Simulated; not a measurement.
# Ni4Ho4, PBE: a self-consistent calculation at fixed positions

Program: an electronic-structure code (development build), plane waves with its own PAW datasets. The cell matches entry 1527413 of the Crystallography Open Database, at 1.047 times its volume per atom.

## Input

Lengths are in Å, energies in eV and positions fractional. Keys for the starting density, mixing and convergence are left out.

```yaml
crystal:
  lattice:
    - [7.11856049, 0.0, 0.0]
    - [0.0, 4.20411419, 0.0]
    - [0.0, 0.0, 5.5140918]
  atoms:
    - { symbol: Ni, position: [0.027, 0.25, 0.615], spin: 2.0 }
    - { symbol: Ni, position: [0.473, 0.75, 0.115], spin: 2.0 }
    - { symbol: Ni, position: [0.527, 0.25, 0.885], spin: 2.0 }
    - { symbol: Ni, position: [0.973, 0.75, 0.385], spin: 2.0 }
    - { symbol: Ho, position: [0.181, 0.25, 0.128], spin: 4.0 }
    - { symbol: Ho, position: [0.319, 0.75, 0.628], spin: 4.0 }
    - { symbol: Ho, position: [0.681, 0.25, 0.372], spin: 4.0 }
    - { symbol: Ho, position: [0.819, 0.75, 0.872], spin: 4.0 }
kpoints:
  mp_grid: { grid: [3, 4, 3], shift: [0.5, 0.0, 0.0] }
magnetization:
  spin_polarized: true
scf:
  occupations: { method: fermi_dirac, width: 0.0612 }
hamiltonian:
  pseudopotentials: { kind: paw }
  xc: pbe
basis:
  ecutwfc: 420
```

## Result

- Free energy: -68638.9250 eV per cell, -8579.8656 eV per atom (its zero depends on the PAW datasets)
- Energy extrapolated to zero smearing: -68638.8309 eV per cell
- Valence electrons: 156
- k-points at the start of the run: 19 (the crystal's symmetry wasn't imposed)
- Spin: collinear
- Total spin moment of the cell: about 14.8 μB

Electrons near each atom are the smooth valence density's integral over a sphere (radii in Å: Ni 1.38, Ho 1.40). The spheres may overlap, only waves up to 11 Å⁻¹ are summed, and the values aren't ionic charges. The spin moments are the program's own, from other spheres that don't overlap.

| Atom | Electrons | Spin moment, μB |
|---|---|---|
| Ni 1 | 17.63 | 0.02 |
| Ni 2 | 17.63 | 0.02 |
| Ni 3 | 17.63 | 0.02 |
| Ni 4 | 17.63 | 0.02 |
| Ho 5 | 18.88 | 3.63 |
| Ho 6 | 18.88 | 3.63 |
| Ho 7 | 18.88 | 3.63 |
| Ho 8 | 18.88 | 3.63 |

Long-wave Fourier components of the smooth valence density, as its integral over the cell times exp(-iG·r), in electrons:

| h k l | d, Å | Re | Im |
|---|---|---|---|
| 1 0 1 | 4.359 | -27.1 | 0.00 |
| 1 0 -1 | 4.359 | -27.1 | 0.00 |
| 2 0 0 | 3.559 | 16.6 | 0.00 |
| 0 1 1 | 3.343 | -3.72 | 0.00 |
| 0 1 -1 | 3.343 | 3.72 | 0.00 |
| 1 1 1 | 3.026 | -27.3 | 0.00 |
| 1 1 -1 | 3.026 | -27.3 | 0.00 |
| 1 -1 1 | 3.026 | 27.3 | 0.00 |
| 1 -1 -1 | 3.026 | 27.3 | 0.00 |
| 2 0 1 | 2.990 | -17.6 | 0.00 |
| 2 0 -1 | 2.990 | 17.6 | 0.00 |
| 0 0 2 | 2.757 | 4.44 | 0.00 |
| 2 1 0 | 2.716 | -55.5 | 0.00 |
| 2 -1 0 | 2.716 | 55.5 | 0.00 |

A later search on this cell and these settings reached a state 1.5 meV per atom lower, so the state above isn't the ground state. An open f shell has many self-consistent states, and a run often ends in a higher one.
